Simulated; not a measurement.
# Yb4Cd4Pd4, LDA: a self-consistent calculation at fixed positions

Program: an electronic-structure code (development build), plane waves with its own PAW datasets. The cell is a known structure type with other elements put in, at an estimated volume. It was generated, and needn't be a real material.

## Input

Lengths are in Å, energies in eV and positions fractional. Keys for the starting density, mixing and convergence are left out.

```yaml
crystal:
  lattice:
    - [7.64082, 0.0, 0.0]
    - [0.0, 4.444749, 0.0]
    - [0.0, 0.0, 8.909402]
  atoms:
    - { symbol: Yb, position: [0.03129, 0.25, 0.67482] }
    - { symbol: Yb, position: [0.46871, 0.75, 0.17482] }
    - { symbol: Yb, position: [0.53129, 0.25, 0.82518] }
    - { symbol: Yb, position: [0.96871, 0.75, 0.32518] }
    - { symbol: Cd, position: [0.1393, 0.25, 0.0612] }
    - { symbol: Cd, position: [0.3607, 0.75, 0.5612] }
    - { symbol: Cd, position: [0.6393, 0.25, 0.4388] }
    - { symbol: Cd, position: [0.8607, 0.75, 0.9388] }
    - { symbol: Pd, position: [0.26713, 0.25, 0.37288] }
    - { symbol: Pd, position: [0.23287, 0.75, 0.87288] }
    - { symbol: Pd, position: [0.76713, 0.25, 0.12712] }
    - { symbol: Pd, position: [0.73287, 0.75, 0.62712] }
kpoints:
  mp_grid: { grid: [3, 4, 2], shift: [0.0, 0.5, 0.0] }
magnetization:
  spin_polarized: false
scf:
  occupations: { method: gaussian, width: 0.0478 }
  lower_state_search: "off"
hamiltonian:
  pseudopotentials: { kind: paw }
  xc: lda
basis:
  ecutwfc: 420
```

## Result

- Free energy: -114097.6630 eV per cell, -9508.1386 eV per atom (its zero depends on the PAW datasets)
- Energy extrapolated to zero smearing: -114097.6564 eV per cell
- Valence electrons: 248
- k-points at the start of the run: 8
- Spin: not polarised

Electrons near each atom are the smooth valence density's integral over a sphere (radii in Å: Yb 1.40, Cd 1.40, Pd 1.40). The spheres may overlap, only waves up to 11 Å⁻¹ are summed, and the values aren't ionic charges.

| Atom | Electrons |
|---|---|
| Yb 1 | 21.94 |
| Yb 2 | 21.94 |
| Yb 3 | 21.94 |
| Yb 4 | 21.94 |
| Cd 5 | 18.74 |
| Cd 6 | 18.74 |
| Cd 7 | 18.74 |
| Cd 8 | 18.74 |
| Pd 9 | 17.19 |
| Pd 10 | 17.19 |
| Pd 11 | 17.19 |
| Pd 12 | 17.19 |

Long-wave Fourier components of the smooth valence density, as the integral over the cell of the density times exp(-iG·r), in electrons:

| h k l | d, Å | Re | Im |
|---|---|---|---|
| 1 0 1 | 5.800 | 9.14 | 0.00 |
| 1 0 -1 | 5.800 | 9.14 | 0.00 |
| 0 0 2 | 4.455 | -0.43 | 0.00 |
| 0 1 1 | 3.977 | 3.43 | 0.00 |
| 0 1 -1 | 3.977 | -3.43 | 0.00 |
| 1 0 2 | 3.848 | 9.80 | 0.00 |
| 1 0 -2 | 3.848 | -9.80 | 0.00 |
| 2 0 0 | 3.820 | 3.86 | 0.00 |
| 1 1 1 | 3.528 | 0.39 | 0.00 |
| 1 1 -1 | 3.528 | 0.39 | 0.00 |
| 1 -1 1 | 3.528 | -0.39 | 0.00 |
| 1 -1 -1 | 3.528 | -0.39 | 0.00 |
| 2 0 1 | 3.511 | 10.5 | 0.00 |
| 2 0 -1 | 3.511 | -10.5 | 0.00 |

This state isn't known to be the ground state.
